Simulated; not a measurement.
# Ag12Tb, r2SCAN: a self-consistent calculation at fixed positions

Program: an electronic-structure code (development build), plane waves with its own PAW datasets. The cell is a known structure type with other elements put in, at an estimated volume. It was generated, and needn't be a real material.

## Input

Lengths are in Å, energies in eV and positions fractional. Keys for the starting density, mixing and convergence are left out.

```yaml
crystal:
  lattice:
    - [0.0, 0.0, 5.79614]
    - [4.96957, -4.96957, 2.89807]
    - [4.96957, 4.96957, -2.89807]
  atoms:
    - { symbol: Ag, position: [0.5, 0.0, 0.5] }
    - { symbol: Ag, position: [0.5, 0.5, 0.0] }
    - { symbol: Ag, position: [0.0, 0.0, 0.5] }
    - { symbol: Ag, position: [0.0, 0.5, 0.0] }
    - { symbol: Tb, position: [0.0, 0.0, 0.0] }
    - { symbol: Ag, position: [0.0, 0.361, 0.361] }
    - { symbol: Ag, position: [0.361, 0.639, 0.361] }
    - { symbol: Ag, position: [0.0, 0.639, 0.639] }
    - { symbol: Ag, position: [0.639, 0.361, 0.639] }
    - { symbol: Ag, position: [0.5, 0.777, 0.777] }
    - { symbol: Ag, position: [0.277, 0.223, 0.777] }
    - { symbol: Ag, position: [0.5, 0.223, 0.223] }
    - { symbol: Ag, position: [0.723, 0.777, 0.223] }
kpoints:
  mp_grid: { grid: [4, 3, 3], shift: [0.0, 0.0, 0.0] }
magnetization:
  spin_polarized: false
scf:
  occupations: { method: fermi_dirac }
  lower_state_search: standard
hamiltonian:
  pseudopotentials: { kind: paw }
  xc: r2scan
basis:
  ecutwfc: 500
```

## Result

- Free energy: -101197.9249 eV per cell, -7784.4558 eV per atom (its zero depends on the PAW datasets)
- Energy extrapolated to zero smearing: -101197.7563 eV per cell
- Valence electrons: 247
- k-points at the start of the run: 14
- Spin: not polarised

Electrons near each atom are the smooth valence density's integral over a sphere (radii in Å: Ag 1.40, Tb 1.40). The spheres may overlap, only waves up to 11 Å⁻¹ are summed, and the values aren't ionic charges.

| Atom | Electrons |
|---|---|
| Ag 1 | 18.02 |
| Ag 2 | 18.02 |
| Ag 3 | 18.02 |
| Ag 4 | 18.02 |
| Tb 5 | 16.59 |
| Ag 6 | 17.94 |
| Ag 7 | 17.94 |
| Ag 8 | 17.94 |
| Ag 9 | 17.94 |
| Ag 10 | 17.99 |
| Ag 11 | 17.99 |
| Ag 12 | 17.99 |
| Ag 13 | 17.99 |

Long-wave Fourier components of the smooth valence density, as its integral over the cell times exp(-iG·r), in electrons:

| h k l | d, Å | Re | Im |
|---|---|---|---|
| 0 0 1 | 7.028 | -16.3 | 0.00 |
| 0 1 0 | 7.028 | -16.3 | 0.00 |
| 1 0 0 | 5.007 | -11.1 | 0.00 |
| 1 0 -1 | 5.007 | -11.1 | 0.00 |
| 1 1 0 | 5.007 | -11.1 | 0.00 |
| 1 1 -1 | 5.007 | -11.1 | 0.00 |
| 0 1 1 | 4.970 | -21.1 | 0.00 |
| 0 1 -1 | 4.970 | -21.0 | 0.00 |
| 1 0 1 | 3.527 | 11.6 | 0.00 |
| 1 0 -2 | 3.527 | 11.6 | 0.00 |
| 1 1 1 | 3.527 | 11.6 | 0.00 |
| 1 1 -2 | 3.527 | 11.6 | 0.00 |
| 1 2 0 | 3.527 | 11.6 | 0.00 |
| 1 2 -1 | 3.527 | 11.6 | 0.00 |

This state isn't known to be the ground state.
